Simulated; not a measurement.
# BSiGaCa, PBE: a self-consistent calculation at fixed positions

Program: an electronic-structure code (development build), plane waves with its own PAW datasets. The cell is a known structure type with other elements put in, at an estimated volume. It was generated, and needn't be a real material.

## Input

Lengths are in Å, energies in eV and positions fractional. Keys for the starting density, mixing and convergence are left out.

```yaml
crystal:
  lattice:
    - [4.097922, 0.0, 0.0]
    - [-2.048961, 3.548908, 0.0]
    - [0.0, 0.0, 4.770742]
  atoms:
    - { symbol: B, position: [0.6667, 0.3333, 0.925] }
    - { symbol: Si, position: [0.3333, 0.6667, 0.4337] }
    - { symbol: Ga, position: [0.6667, 0.3333, 0.5568] }
    - { symbol: Ca, position: [0.0, 0.0, 0.0] }
kpoints:
  mp_grid: { grid: [5, 5, 4], shift: [0.0, 0.0, 0.0] }
magnetization:
  spin_polarized: false
scf:
  occupations: { method: fermi_dirac }
  lower_state_search: "off"
hamiltonian:
  pseudopotentials: { kind: paw }
  xc: pbe
basis:
  ecutwfc: 420
```

## Result

- Free energy: -6388.2435 eV per cell, -1597.0609 eV per atom (its zero depends on the PAW datasets)
- Energy extrapolated to zero smearing: -6388.1990 eV per cell
- Valence electrons: 30
- k-points at the start of the run: 33
- Spin: not polarised

Electrons near each atom are the smooth valence density's integral over a sphere (radii in Å: B 1.15, Si 1.40, Ga 1.40, Ca 1.40). The spheres may overlap, only waves up to 11 Å⁻¹ are summed, and the values aren't ionic charges.

| Atom | Electrons |
|---|---|
| B 1 | 2.90 |
| Si 2 | 3.23 |
| Ga 3 | 12.68 |
| Ca 4 | 8.72 |

Long-wave Fourier components of the smooth valence density, as its integral over the cell times exp(-iG·r), in electrons:

| h k l | d, Å | Re | Im |
|---|---|---|---|
| 0 0 1 | 4.771 | -2.81 | 3.88 |
| 0 1 0 | 3.549 | -0.28 | -8.74 |
| 1 0 0 | 3.549 | -0.28 | 8.74 |
| 1 -1 0 | 3.549 | -0.29 | -8.74 |
| 0 1 1 | 2.848 | 12.9 | 3.81 |
| 0 1 -1 | 2.848 | 5.83 | 7.11 |
| 1 0 1 | 2.848 | 5.83 | -7.11 |
| 1 0 -1 | 2.848 | 12.9 | -3.81 |
| 1 -1 1 | 2.848 | 12.9 | 3.81 |
| 1 -1 -1 | 2.848 | 5.83 | 7.11 |
| 0 0 2 | 2.385 | 11.2 | -4.18 |
| 1 1 0 | 2.049 | 11.3 | 0.00 |
| 1 -2 0 | 2.049 | 11.3 | 0.00 |
| 2 -1 0 | 2.049 | 11.3 | 0.00 |

This state isn't known to be the ground state.
